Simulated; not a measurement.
# F6CoSn, r2SCAN +U: a self-consistent calculation at fixed positions

Program: an electronic-structure code (development build), plane waves with its own PAW datasets. The cell is strained, with displaced atoms. It was generated, and needn't be a real material.

## Input

Lengths are in Å, energies in eV and positions fractional. Keys for the starting density, mixing and convergence are left out.

```yaml
crystal:
  lattice:
    - [5.123943, 0.033767, -0.067312]
    - [-2.532728, 4.752513, 0.006242]
    - [-0.079488, -3.207807, 4.835892]
  atoms:
    - { symbol: F, position: [0.385658, 0.249944, 0.290079] }
    - { symbol: F, position: [0.017872, 0.429214, 0.246884] }
    - { symbol: F, position: [0.816617, 0.806518, 0.19896] }
    - { symbol: F, position: [0.544817, 0.789018, 0.728076] }
    - { symbol: F, position: [0.006161, 0.554763, 0.74658] }
    - { symbol: F, position: [0.20452, 0.214785, 0.759152] }
    - { symbol: Co, position: [0.464181, 0.006514, 0.525479] }
    - { symbol: Sn, position: [0.986218, 0.013846, 0.018574] }
kpoints:
  mp_grid: { grid: [4, 5, 4], shift: [0.0, 0.5, 0.5] }
magnetization:
  spin_polarized: true
scf:
  occupations: { method: cold, width: 0.0552 }
hamiltonian:
  pseudopotentials: { kind: paw }
  xc: r2scan
  hubbard:
    projectors: all-electron-ortho-atomic
    sites:
      - { species: Co, l: d, u_eff: 2.49 }
      - { species: F, l: p, u_eff: 0.0 }
    v: [{ species: [Co, F], l: [d, p], v: 1.0, r_cut: 2.593 }]
basis:
  ecutwfc: 500
```

## Result

- Free energy: -16027.7540 eV per cell, -2003.4693 eV per atom (its zero depends on the PAW datasets)
- Energy extrapolated to zero smearing: -16027.7540 eV per cell
- Valence electrons: 73
- k-points at the start of the run: 40
- Spin: collinear
- Total spin moment of the cell: about -3.0 μB

Electrons near each atom are the smooth valence density's integral over a sphere (radii in Å: F 0.96, Co 1.39, Sn 1.40). The spheres may overlap, only waves up to 11 Å⁻¹ are summed, and the values aren't ionic charges. The spin moments are the program's own, from other spheres that don't overlap.

| Atom | Electrons | Spin moment, μB |
|---|---|---|
| F 1 | 6.74 | -0.01 |
| F 2 | 6.76 | -0.01 |
| F 3 | 6.79 | 0.00 |
| F 4 | 6.68 | -0.03 |
| F 5 | 6.64 | -0.02 |
| F 6 | 6.65 | -0.04 |
| Co 7 | 15.37 | -2.70 |
| Sn 8 | 12.72 | 0.00 |

Long-wave Fourier components of the smooth valence density, as the integral over the cell of the density times exp(-iG·r), in electrons:

| h k l | d, Å | Re | Im |
|---|---|---|---|
| 0 0 1 | 4.816 | -3.88 | 1.60 |
| 0 1 -1 | 4.544 | 2.07 | 0.21 |
| 1 -1 0 | 4.308 | 1.96 | 0.97 |
| 1 0 0 | 4.294 | 2.48 | -5.90 |
| 0 1 0 | 3.959 | 16.7 | -2.41 |
| 1 0 -1 | 3.891 | 19.5 | 11.2 |
| 1 -1 1 | 3.784 | 17.7 | -1.79 |
| 0 1 -2 | 2.895 | 17.6 | 6.85 |
| 1 -1 -1 | 2.838 | 24.7 | 11.0 |
| 1 0 1 | 2.788 | 26.2 | 0.71 |
| 1 1 -1 | 2.716 | 7.63 | 5.61 |
| 1 -2 1 | 2.686 | 2.53 | 2.28 |
| 2 -1 0 | 2.561 | 5.63 | 4.61 |
| 1 0 -2 | 2.469 | -13.1 | 1.55 |

This state isn't known to be the ground state.
